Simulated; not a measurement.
# FeCl2, r2SCAN: a self-consistent calculation at fixed positions

Program: an electronic-structure code (development build), plane waves with its own PAW datasets. The cell is a known structure type with other elements put in, then strained and with its atoms displaced. It was generated, and needn't be a real material.

## Input

Lengths are in Å, energies in eV and positions fractional. Keys for the starting density, mixing and convergence are left out.

```yaml
crystal:
  lattice:
    - [3.71017, 0.031888, 0.039518]
    - [-1.827469, 2.974351, 0.00012]
    - [0.065194, 0.037869, 5.968777]
  atoms:
    - { symbol: Fe, position: [0.994859, 0.014978, 0.007578] }
    - { symbol: Cl, position: [0.324632, 0.657299, 0.25903] }
    - { symbol: Cl, position: [0.669078, 0.355003, 0.750133] }
kpoints:
  mp_grid: { grid: [6, 6, 3], shift: [0.0, 0.5, 0.5] }
magnetization:
  spin_polarized: false
scf:
  occupations: { method: fermi_dirac }
  lower_state_search: "off"
hamiltonian:
  pseudopotentials: { kind: paw }
  xc: r2scan
basis:
  ecutwfc: 500
```

## Result

- Free energy: -6654.0156 eV per cell, -2218.0052 eV per atom (its zero depends on the PAW datasets)
- Energy extrapolated to zero smearing: -6654.0145 eV per cell
- Valence electrons: 30
- k-points at the start of the run: 54
- Spin: not polarised

Electrons near each atom are the smooth valence density's integral over a sphere (radii in Å: Fe 1.40, Cl 1.28). The spheres may overlap, only waves up to 11 Å⁻¹ are summed, and the values aren't ionic charges.

| Atom | Electrons |
|---|---|
| Fe 1 | 15.04 |
| Cl 2 | 6.17 |
| Cl 3 | 6.16 |

Long-wave Fourier components of the smooth valence density, as the integral over the cell of the density times exp(-iG·r), in electrons:

| h k l | d, Å | Re | Im |
|---|---|---|---|
| 0 0 1 | 5.967 | 14.0 | -0.67 |
| 1 0 0 | 3.177 | 8.17 | 0.31 |
| 1 -1 0 | 3.127 | 8.25 | 1.28 |
| 0 1 0 | 2.990 | 7.25 | -0.91 |
| 0 0 2 | 2.984 | 4.41 | -0.69 |
| 1 0 1 | 2.834 | 5.42 | -0.12 |
| 1 -1 1 | 2.783 | 16.4 | 1.02 |
| 1 0 -1 | 2.776 | 16.3 | 1.14 |
| 1 -1 -1 | 2.757 | 5.26 | 1.42 |
| 0 1 1 | 2.687 | 15.3 | -1.83 |
| 0 1 -1 | 2.659 | 6.00 | -0.45 |
| 1 0 2 | 2.203 | 11.1 | -0.65 |
| 1 -1 2 | 2.171 | 10.6 | 0.29 |
| 1 0 -2 | 2.148 | 10.4 | 1.27 |

This state isn't known to be the ground state. Spin polarisation was switched off, and a magnetic state may lie much lower.
